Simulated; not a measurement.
# MgS, PBE: a self-consistent calculation at fixed positions

Program: an electronic-structure code (development build), plane waves with its own PAW datasets. The cell is a known structure type with other elements put in, then strained and with its atoms displaced. It was generated, and needn't be a real material.

## Input

Lengths are in Å, energies in eV and positions fractional. Keys for the starting density, mixing and convergence are left out.

```yaml
crystal:
  lattice:
    - [0.000754, 2.824788, 2.824339]
    - [2.824068, 0.000505, 2.824588]
    - [2.824558, 2.825527, 1.5e-05]
  atoms:
    - { symbol: Mg, position: [0.015162, 0.966584, 0.03117], spin: 0.5 }
    - { symbol: S, position: [0.552873, 0.50239, 0.540734], spin: 0.5 }
kpoints:
  mp_grid: { grid: [6, 6, 6], shift: [0.0, 0.0, 0.0] }
magnetization:
  spin_polarized: true
scf:
  occupations: { method: fermi_dirac, width: 0.0292 }
hamiltonian:
  pseudopotentials: { kind: paw }
  xc: pbe
basis:
  ecutwfc: 420
total_charge: 1.0
```

## Result

- Free energy: -2831.7298 eV per cell, -1415.8649 eV per atom (its zero depends on the PAW datasets)
- Energy extrapolated to zero smearing: -2831.7281 eV per cell
- Valence electrons: 15
- k-points at the start of the run: 112
- Spin: collinear
- Total spin moment of the cell: about 1.0 μB

Electrons near each atom are the smooth valence density's integral over a sphere (radii in Å: Mg 1.40, S 1.32). The spheres may overlap, only waves up to 11 Å⁻¹ are summed, and the values aren't ionic charges. The spin moments are the program's own, from other spheres that don't overlap.

| Atom | Electrons | Spin moment, μB |
|---|---|---|
| Mg 1 | 8.47 | 0.01 |
| S 2 | 4.87 | 0.72 |

Long-wave Fourier components of the smooth valence density, as its integral over the cell times exp(-iG·r), in electrons:

| h k l | d, Å | Re | Im |
|---|---|---|---|
| 1 1 1 | 3.262 | 4.85 | 1.12 |
| 0 0 1 | 3.262 | 4.31 | -0.67 |
| 0 1 0 | 3.261 | 4.19 | 1.58 |
| 1 0 0 | 3.261 | 4.48 | 0.28 |
| 1 0 1 | 2.825 | 8.41 | -3.19 |
| 1 1 0 | 2.825 | 8.88 | 0.04 |
| 0 1 1 | 2.824 | 8.98 | -0.49 |
| 1 1 2 | 1.998 | 6.07 | -2.16 |
| 0 1 -1 | 1.997 | 6.04 | 2.46 |
| 2 1 1 | 1.997 | 6.15 | -1.62 |
| 1 2 1 | 1.997 | 6.35 | 0.31 |
| 1 0 -1 | 1.997 | 6.50 | 0.53 |
| 1 -1 0 | 1.997 | 6.23 | -1.97 |
| 1 0 2 | 1.704 | 4.40 | -2.25 |

This state isn't known to be the ground state.
